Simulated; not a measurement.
# OBe, PBE: a self-consistent calculation at fixed positions

Program: an electronic-structure code (development build), plane waves with its own PAW datasets. The cell is a known structure type with other elements put in, at an estimated volume. It was generated, and needn't be a real material.

## Input

Lengths are in Å, energies in eV and positions fractional. Keys for the starting density, mixing and convergence are left out.

```yaml
crystal:
  lattice:
    - [0.0, 1.957395, 1.957395]
    - [1.957395, 0.0, 1.957395]
    - [1.957395, 1.957395, 0.0]
  atoms:
    - { symbol: O, position: [0.5, 0.5, 0.5] }
    - { symbol: Be, position: [0.0, 0.0, 0.0] }
kpoints:
  mp_grid: { grid: [8, 8, 8], shift: [0.0, 0.0, 0.0] }
magnetization:
  spin_polarized: false
scf:
  occupations: { method: fermi_dirac, width: 0.0346 }
  lower_state_search: "off"
hamiltonian:
  pseudopotentials: { kind: paw }
  xc: pbe
basis:
  ecutwfc: 420
```

## Result

- Free energy: -661.8700 eV per cell, -330.9350 eV per atom (its zero depends on the PAW datasets)
- Energy extrapolated to zero smearing: -661.8700 eV per cell
- Valence electrons: 8
- k-points at the start of the run: 29
- Spin: not polarised

Electrons near each atom are the smooth valence density's integral over a sphere (radii in Å: O 0.95, Be 1.31). The spheres may overlap, only waves up to 11 Å⁻¹ are summed, and the values aren't ionic charges.

| Atom | Electrons |
|---|---|
| O 1 | 5.74 |
| Be 2 | 2.30 |

Long-wave Fourier components of the smooth valence density, as the integral over the cell of the density times exp(-iG·r), in electrons:

| h k l | d, Å | Re | Im |
|---|---|---|---|
| 0 0 1 | 2.260 | -3.42 | 0.00 |
| 0 1 0 | 2.260 | -3.42 | 0.00 |
| 1 0 0 | 2.260 | -3.42 | 0.00 |
| 1 1 1 | 2.260 | -3.42 | 0.00 |
| 0 1 1 | 1.957 | 2.95 | 0.00 |
| 1 0 1 | 1.957 | 2.95 | 0.00 |
| 1 1 0 | 1.957 | 2.95 | 0.00 |
| 0 1 -1 | 1.384 | 1.40 | 0.00 |
| 1 0 -1 | 1.384 | 1.40 | 0.00 |
| 1 1 2 | 1.384 | 1.40 | 0.00 |
| 1 2 1 | 1.384 | 1.40 | 0.00 |
| 1 -1 0 | 1.384 | 1.40 | 0.00 |
| 2 1 1 | 1.384 | 1.40 | 0.00 |
| 0 1 2 | 1.180 | -0.94 | 0.00 |

This state isn't known to be the ground state.
